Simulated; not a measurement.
# CeP2O6H2Be, r2SCAN: a self-consistent calculation at fixed positions

Program: an electronic-structure code (development build), plane waves with its own PAW datasets. The cell is a crystal's, with a point defect. It was generated, and needn't be a real material.

## Input

Lengths are in Å, energies in eV and positions fractional. Keys for the starting density, mixing and convergence are left out.

```yaml
crystal:
  lattice:
    - [2.89131, 5.018848, 0.012679]
    - [-2.895146, 5.021062, 0.005772]
    - [0.006815, 0.010511, 5.714524]
  atoms:
    - { symbol: Ce, position: [0.998784, 0.017644, 0.462882] }
    - { symbol: P, position: [0.681156, 0.658613, 0.189268] }
    - { symbol: P, position: [0.333917, 0.325384, 0.803745] }
    - { symbol: O, position: [0.817722, 0.838862, 0.268537] }
    - { symbol: O, position: [0.38286, 0.804777, 0.267209] }
    - { symbol: O, position: [0.818909, 0.347849, 0.23724] }
    - { symbol: O, position: [0.631698, 0.199331, 0.696164] }
    - { symbol: O, position: [0.231902, 0.168744, 0.677799] }
    - { symbol: O, position: [0.172236, 0.624537, 0.752503] }
    - { symbol: H, position: [0.672952, 0.677117, 0.931581] }
    - { symbol: H, position: [0.342404, 0.300619, 0.074991] }
    - { symbol: Be, position: [0.765662, 0.278237, 0.951361] }
kpoints:
  mp_grid: { grid: [4, 4, 3], shift: [0.0, 0.5, 0.0] }
magnetization:
  spin_polarized: false
scf:
  occupations: { method: fermi_dirac }
  lower_state_search: standard
hamiltonian:
  pseudopotentials: { kind: paw }
  xc: r2scan
total_charge: -2
basis:
  ecutwfc: 500
```

## Result

- Free energy: -11632.9021 eV per cell, -969.4085 eV per atom (its zero depends on the PAW datasets)
- Energy extrapolated to zero smearing: -11632.7486 eV per cell
- Valence electrons: 64
- k-points at the start of the run: 24
- Spin: not polarised

Electrons near each atom are the smooth valence density's integral over a sphere (radii in Å: Ce 1.40, P 1.39, O 0.95, H 0.66, Be 1.31). The spheres may overlap, only waves up to 11 Å⁻¹ are summed, and the values aren't ionic charges.

| Atom | Electrons |
|---|---|
| Ce 1 | 9.77 |
| P 2 | 7.88 |
| P 3 | 8.58 |
| O 4 | 5.86 |
| O 5 | 5.94 |
| O 6 | 6.00 |
| O 7 | 5.93 |
| O 8 | 6.00 |
| O 9 | 5.92 |
| H 10 | 0.73 |
| H 11 | 0.68 |
| Be 12 | 2.37 |

Long-wave Fourier components of the smooth valence density, as its integral over the cell times exp(-iG·r), in electrons:

| h k l | d, Å | Re | Im |
|---|---|---|---|
| 0 0 1 | 5.715 | -8.11 | -2.23 |
| 1 1 0 | 5.020 | 6.51 | 0.30 |
| 0 1 0 | 5.015 | 6.19 | -3.00 |
| 1 0 0 | 5.012 | 4.57 | 1.43 |
| 1 1 1 | 3.778 | -20.0 | -2.86 |
| 1 0 1 | 3.775 | 8.04 | -0.37 |
| 0 1 -1 | 3.770 | -23.2 | 5.01 |
| 0 1 1 | 3.769 | 3.09 | -0.67 |
| 1 1 -1 | 3.765 | 8.66 | 2.54 |
| 1 0 -1 | 3.761 | -20.5 | 4.24 |
| 1 2 0 | 2.898 | 0.16 | -1.67 |
| 2 1 0 | 2.896 | 1.82 | 4.50 |
| 1 -1 0 | 2.893 | 0.25 | -0.27 |
| 0 0 2 | 2.857 | -20.1 | -2.67 |

This state isn't known to be the ground state.
